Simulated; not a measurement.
# Pd8Sb8Se8, r2SCAN: a self-consistent calculation at fixed positions

Program: an electronic-structure code (development build), plane waves with its own PAW datasets. The cell is a slab in vacuum. It was generated, and needn't be a real material.

## Input

Lengths are in Å, energies in eV and positions fractional. Keys for the starting density, mixing and convergence are left out.

```yaml
crystal:
  lattice:
    - [6.426973, 0.0, 0.0]
    - [0.130338, 6.193557, 0.0]
    - [0.0, 0.0, 28.8169603]
  atoms:
    - { symbol: Pd, position: [0.964801, 0.985023, 0.31756336] }
    - { symbol: Pd, position: [0.045494, 0.935987, 0.54403239] }
    - { symbol: Pd, position: [0.497302, 0.966758, 0.42136325] }
    - { symbol: Pd, position: [0.497991, 0.905908, 0.65017631] }
    - { symbol: Pd, position: [0.532793, 0.495224, 0.32933982] }
    - { symbol: Pd, position: [0.543673, 0.457474, 0.55037896] }
    - { symbol: Pd, position: [0.040182, 0.458652, 0.42944589] }
    - { symbol: Pd, position: [0.050703, 0.43408, 0.65269884] }
    - { symbol: Sb, position: [0.609641, 0.587422, 0.46888974] }
    - { symbol: Sb, position: [0.615336, 0.545582, 0.68890392] }
    - { symbol: Sb, position: [0.914684, 0.337601, 0.35865329] }
    - { symbol: Sb, position: [0.893608, 0.309637, 0.57702432] }
    - { symbol: Sb, position: [0.099676, 0.835219, 0.40584616] }
    - { symbol: Sb, position: [0.111206, 0.772118, 0.61989933] }
    - { symbol: Sb, position: [0.357559, 0.115297, 0.29496518] }
    - { symbol: Sb, position: [0.365075, 0.025671, 0.51978959] }
    - { symbol: Se, position: [0.42976, 0.319798, 0.39721629] }
    - { symbol: Se, position: [0.377594, 0.242541, 0.63271172] }
    - { symbol: Se, position: [0.136057, 0.609447, 0.30878352] }
    - { symbol: Se, position: [0.146993, 0.584215, 0.50984724] }
    - { symbol: Se, position: [0.875455, 0.082277, 0.464408] }
    - { symbol: Se, position: [0.899332, 0.023969, 0.70503482] }
    - { symbol: Se, position: [0.601383, 0.874938, 0.35477438] }
    - { symbol: Se, position: [0.699777, 0.789652, 0.57712674] }
kpoints:
  mp_grid: { grid: [3, 3, 1], shift: [0.5, 0.0, 0.0] }
magnetization:
  spin_polarized: false
scf:
  occupations: { method: fermi_dirac }
  lower_state_search: "off"
hamiltonian:
  pseudopotentials: { kind: paw }
  xc: r2scan
efield:
  axis: 3
  dipole_correction: true
  amplitude: -0.142
basis:
  ecutwfc: 500
```

## Result

- Free energy: -151702.8049 eV per cell, -6320.9502 eV per atom (its zero depends on the PAW datasets)
- Energy extrapolated to zero smearing: -151702.6444 eV per cell
- Valence electrons: 392
- k-points at the start of the run: 5
- Spin: not polarised

Electrons near each atom are the smooth valence density's integral over a sphere (radii in Å: Pd 1.40, Sb 1.40, Se 1.40). The spheres may overlap, only waves up to 11 Å⁻¹ are summed, and the values aren't ionic charges.

| Atom | Electrons |
|---|---|
| Pd 1 | 17.36 |
| Pd 2 | 17.88 |
| Pd 3 | 17.77 |
| Pd 4 | 17.43 |
| Pd 5 | 17.36 |
| Pd 6 | 17.42 |
| Pd 7 | 17.60 |
| Pd 8 | 17.48 |
| Sb 9 | 12.99 |
| Sb 10 | 12.88 |
| Sb 11 | 13.30 |
| Sb 12 | 13.07 |
| Sb 13 | 13.09 |
| Sb 14 | 13.23 |
| Sb 15 | 12.94 |
| Sb 16 | 13.18 |
| Se 17 | 15.24 |
| Se 18 | 15.20 |
| Se 19 | 15.02 |
| Se 20 | 15.07 |
| Se 21 | 15.01 |
| Se 22 | 14.69 |
| Se 23 | 15.48 |
| Se 24 | 15.11 |

Long-wave Fourier components of the smooth valence density, as its integral over the cell times exp(-iG·r), in electrons:

| h k l | d, Å | Re | Im |
|---|---|---|---|
| 0 0 1 | 28.817 | -277 | -17.9 |
| 0 0 2 | 14.409 | 46.4 | 13.0 |
| 0 0 3 | 9.606 | 88.6 | 8.32 |
| 0 0 4 | 7.204 | -58.8 | -19.8 |
| 1 0 0 | 6.426 | 4.60 | -4.76 |
| 1 0 1 | 6.271 | -17.8 | 7.61 |
| 1 0 -1 | 6.271 | 11.9 | -0.19 |
| 0 1 0 | 6.194 | 5.53 | 9.19 |
| 0 1 1 | 6.055 | -4.59 | -10.2 |
| 0 1 -1 | 6.055 | 3.55 | -7.93 |
| 1 0 2 | 5.868 | 5.42 | -5.42 |
| 1 0 -2 | 5.868 | -0.30 | 2.41 |
| 0 0 5 | 5.763 | -24.6 | 9.74 |
| 0 1 2 | 5.690 | 1.57 | 10.0 |

This state isn't known to be the ground state.
